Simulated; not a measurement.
# F5PrHf, r2SCAN: a self-consistent calculation at fixed positions

Program: an electronic-structure code (development build), plane waves with its own PAW datasets. The cell is a crystal's, with a point defect. It was generated, and needn't be a real material.

## Input

Lengths are in Å, energies in eV and positions fractional. Keys for the starting density, mixing and convergence are left out.

```yaml
crystal:
  lattice:
    - [0.011248, 4.199144, 4.332403]
    - [3.980858, 0.128878, 4.214773]
    - [4.065191, 4.165848, 0.044545]
  atoms:
    - { symbol: F, position: [0.249265, 0.252769, 0.74552] }
    - { symbol: F, position: [0.774919, 0.250031, 0.202009] }
    - { symbol: F, position: [0.246843, 0.737748, 0.762636] }
    - { symbol: F, position: [0.275018, 0.752441, 0.227583] }
    - { symbol: F, position: [0.756731, 0.23622, 0.766541] }
    - { symbol: Pr, position: [0.49816, 0.48401, 0.502523] }
    - { symbol: Hf, position: [0.00016, 0.988048, 0.010295] }
kpoints:
  mp_grid: { grid: [4, 4, 4], shift: [0.0, 0.0, 0.0] }
magnetization:
  spin_polarized: false
scf:
  occupations: { method: tetrahedron }
  lower_state_search: standard
hamiltonian:
  pseudopotentials: { kind: paw }
  xc: r2scan
total_charge: -2
basis:
  ecutwfc: 500
```

## Result

- Free energy: -26719.3269 eV per cell, -3817.0467 eV per atom (its zero depends on the PAW datasets)
- Valence electrons: 76
- k-points at the start of the run: 36
- Spin: not polarised

Electrons near each atom are the smooth valence density's integral over a sphere (radii in Å: F 0.96, Pr 1.40, Hf 1.40). The spheres may overlap, only waves up to 11 Å⁻¹ are summed, and the values aren't ionic charges.

| Atom | Electrons |
|---|---|
| F 1 | 6.85 |
| F 2 | 6.94 |
| F 3 | 6.89 |
| F 4 | 6.88 |
| F 5 | 6.86 |
| Pr 6 | 11.12 |
| Hf 7 | 24.81 |

Long-wave Fourier components of the smooth valence density, as its integral over the cell times exp(-iG·r), in electrons:

| h k l | d, Å | Re | Im |
|---|---|---|---|
| 1 1 1 | 4.833 | 13.8 | -6.69 |
| 1 0 0 | 4.812 | 13.1 | -6.21 |
| 0 0 1 | 4.769 | 16.3 | 5.13 |
| 0 1 0 | 4.637 | 12.6 | -5.30 |
| 1 1 0 | 4.248 | 46.7 | 1.56 |
| 1 0 1 | 4.115 | 34.6 | 0.32 |
| 0 1 1 | 4.016 | 34.7 | -0.22 |
| 2 1 1 | 3.015 | 17.8 | 2.44 |
| 1 0 -1 | 2.946 | 17.7 | 2.02 |
| 1 1 2 | 2.909 | 7.10 | -1.99 |
| 0 1 -1 | 2.900 | 16.7 | 2.30 |
| 1 2 1 | 2.892 | 17.0 | 1.18 |
| 1 -1 0 | 2.840 | 6.43 | 0.93 |
| 2 1 0 | 2.576 | 11.4 | 5.53 |

This state isn't known to be the ground state.
